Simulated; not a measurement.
# TlBr, PBE: a self-consistent calculation at fixed positions

Program: an electronic-structure code (development build), plane waves with its own PAW datasets. The cell is strained, with displaced atoms. It was generated, and needn't be a real material.

## Input

Lengths are in Å, energies in eV and positions fractional. Keys for the starting density, mixing and convergence are left out.

```yaml
crystal:
  lattice:
    - [3.895047, -0.076536, 0.021023]
    - [-0.076536, 4.169903, -0.029583]
    - [0.021023, -0.029583, 3.980447]
  atoms:
    - { symbol: Tl, position: [0.009058, 0.046208, 0.009041] }
    - { symbol: Br, position: [0.360948, 0.527141, 0.471902] }
kpoints:
  mp_grid: { grid: [5, 4, 5], shift: [0.0, 0.5, 0.0] }
magnetization:
  spin_polarized: false
scf:
  occupations: { method: gaussian, width: 0.0523 }
  lower_state_search: "off"
hamiltonian:
  pseudopotentials: { kind: paw }
  xc: pbe
basis:
  ecutwfc: 420
```

## Result

- Free energy: -14228.9079 eV per cell, -7114.4539 eV per atom (its zero depends on the PAW datasets)
- Energy extrapolated to zero smearing: -14228.9079 eV per cell
- Valence electrons: 20
- k-points at the start of the run: 50
- Spin: not polarised

Electrons near each atom are the smooth valence density's integral over a sphere (radii in Å: Tl 1.40, Br 1.40). The spheres may overlap, only waves up to 11 Å⁻¹ are summed, and the values aren't ionic charges.

| Atom | Electrons |
|---|---|
| Tl 1 | 11.15 |
| Br 2 | 6.05 |

Long-wave Fourier components of the smooth valence density, as its integral over the cell times exp(-iG·r), in electrons:

| h k l | d, Å | Re | Im |
|---|---|---|---|
| 0 1 0 | 4.167 | 4.21 | -1.81 |
| 0 0 1 | 3.980 | 4.52 | -1.25 |
| 1 0 0 | 3.893 | 5.96 | -3.68 |
| 1 -1 0 | 2.900 | 7.85 | 3.88 |
| 0 1 -1 | 2.899 | 9.02 | -2.45 |
| 0 1 1 | 2.858 | 8.78 | -2.19 |
| 1 0 1 | 2.797 | 7.59 | 1.46 |
| 1 1 0 | 2.792 | 7.90 | -0.54 |
| 1 0 -1 | 2.769 | 8.20 | 1.57 |
| 1 -1 1 | 2.364 | 4.55 | -0.52 |
| 1 -1 -1 | 2.325 | 3.88 | 0.34 |
| 1 1 -1 | 2.288 | 3.52 | -2.08 |
| 1 1 1 | 2.284 | 3.63 | -2.94 |
| 0 2 0 | 2.084 | 4.33 | -2.57 |

This state isn't known to be the ground state.
